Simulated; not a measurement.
# Pd3Nd, PBE: a self-consistent calculation at fixed positions

Program: an electronic-structure code (development build), plane waves with its own PAW datasets. The cell is strained, with displaced atoms. It was generated, and needn't be a real material.

## Input

Lengths are in Å, energies in eV and positions fractional. Keys for the starting density, mixing and convergence are left out.

```yaml
crystal:
  lattice:
    - [4.123932, 0.079105, -0.00637]
    - [0.079105, 4.382393, -0.024892]
    - [-0.00637, -0.024892, 3.915611]
  atoms:
    - { symbol: Pd, position: [0.994453, 0.522341, 0.505057] }
    - { symbol: Pd, position: [0.575066, 0.93414, 0.506503] }
    - { symbol: Pd, position: [0.530135, 0.533566, 0.053569] }
    - { symbol: Nd, position: [0.001215, 0.011302, 0.037022] }
kpoints:
  mp_grid: { grid: [5, 4, 5], shift: [0.5, 0.5, 0.5] }
magnetization:
  spin_polarized: false
scf:
  occupations: { method: fermi_dirac }
  lower_state_search: "off"
hamiltonian:
  pseudopotentials: { kind: paw }
  xc: pbe
basis:
  ecutwfc: 420
```

## Result

- Free energy: -28249.8646 eV per cell, -7062.4661 eV per atom (its zero depends on the PAW datasets)
- Energy extrapolated to zero smearing: -28249.5670 eV per cell
- Valence electrons: 68
- k-points at the start of the run: 50
- Spin: not polarised

Electrons near each atom are the smooth valence density's integral over a sphere (radii in Å: Pd 1.40, Nd 1.40). The spheres may overlap, only waves up to 11 Å⁻¹ are summed, and the values aren't ionic charges.

| Atom | Electrons |
|---|---|
| Pd 1 | 17.45 |
| Pd 2 | 17.56 |
| Pd 3 | 17.41 |
| Nd 4 | 11.77 |

Long-wave Fourier components of the smooth valence density, as its integral over the cell times exp(-iG·r), in electrons:

| h k l | d, Å | Re | Im |
|---|---|---|---|
| 0 1 0 | 4.380 | -5.91 | 10.3 |
| 1 0 0 | 4.122 | -3.34 | 9.56 |
| 0 0 1 | 3.915 | -6.15 | -5.58 |
| 1 1 0 | 3.059 | -5.99 | -3.14 |
| 1 -1 0 | 2.947 | -0.71 | 7.55 |
| 0 1 -1 | 2.937 | -4.00 | -6.63 |
| 0 1 1 | 2.902 | -3.09 | -2.02 |
| 1 0 -1 | 2.843 | -6.10 | -5.66 |
| 1 0 1 | 2.835 | -5.15 | -1.36 |
| 1 1 -1 | 2.423 | 33.0 | -0.80 |
| 1 1 1 | 2.398 | 30.0 | -9.96 |
| 1 -1 1 | 2.362 | 27.8 | -9.64 |
| 1 -1 -1 | 2.348 | 27.8 | -0.47 |
| 0 2 0 | 2.190 | 25.2 | -0.12 |

This state isn't known to be the ground state.
